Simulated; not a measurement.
# Sm3In, PBE: a self-consistent calculation at fixed positions

Program: an electronic-structure code (development build), plane waves with its own PAW datasets. The cell matches entry 1539139 of the Crystallography Open Database, at 0.971 times its volume per atom.

## Input

Lengths are in Å, energies in eV and positions fractional. Keys for the starting density, mixing and convergence are left out.

```yaml
crystal:
  lattice:
    - [4.85229052, 0.0, 0.0]
    - [0.0, 4.85229052, 0.0]
    - [0.0, 0.0, 4.85229052]
  atoms:
    - { symbol: Sm, position: [0.0, 0.5, 0.5] }
    - { symbol: Sm, position: [0.5, 0.0, 0.5] }
    - { symbol: Sm, position: [0.5, 0.5, 0.0] }
    - { symbol: In, position: [0.0, 0.0, 0.0] }
kpoints:
  mp_grid: { grid: [4, 4, 4], shift: [0.0, 0.0, 0.0] }
magnetization:
  spin_polarized: true
scf:
  occupations: { method: fermi_dirac }
hamiltonian:
  pseudopotentials: { kind: paw }
  xc: pbe
basis:
  ecutwfc: 420
```

## Result

- Free energy: -30332.6422 eV per cell, -7583.1606 eV per atom (its zero depends on the PAW datasets)
- Energy extrapolated to zero smearing: -30332.3316 eV per cell
- Valence electrons: 61
- k-points at the start of the run: 10
- Spin: collinear
- Total spin moment of the cell: about 18.8 μB

Electrons near each atom are the smooth valence density's integral over a sphere (radii in Å: Sm 1.40, In 1.40). The spheres may overlap, only waves up to 11 Å⁻¹ are summed, and the values aren't ionic charges. The spin moments are the program's own, from other spheres that don't overlap.

| Atom | Electrons | Spin moment, μB |
|---|---|---|
| Sm 1 | 13.86 | 5.95 |
| Sm 2 | 13.86 | 5.95 |
| Sm 3 | 13.86 | 5.95 |
| In 4 | 11.55 | -0.03 |

Long-wave Fourier components of the smooth valence density, as its integral over the cell times exp(-iG·r), in electrons:

| h k l | d, Å | Re | Im |
|---|---|---|---|
| 0 0 1 | 4.852 | -1.86 | 0.00 |
| 0 1 0 | 4.852 | -1.86 | 0.00 |
| 1 0 0 | 4.852 | -1.86 | 0.00 |
| 0 1 1 | 3.431 | -1.32 | 0.00 |
| 0 1 -1 | 3.431 | -1.32 | 0.00 |
| 1 0 1 | 3.431 | -1.32 | 0.00 |
| 1 0 -1 | 3.431 | -1.32 | 0.00 |
| 1 1 0 | 3.431 | -1.32 | 0.00 |
| 1 -1 0 | 3.431 | -1.32 | 0.00 |
| 1 1 1 | 2.801 | 31.5 | 0.00 |
| 1 1 -1 | 2.801 | 31.5 | 0.00 |
| 1 -1 1 | 2.801 | 31.5 | 0.00 |
| 1 -1 -1 | 2.801 | 31.5 | 0.00 |
| 0 0 2 | 2.426 | 26.8 | 0.00 |

This state isn't known to be the ground state. An open f shell has many self-consistent states, and a run often ends in a higher one.
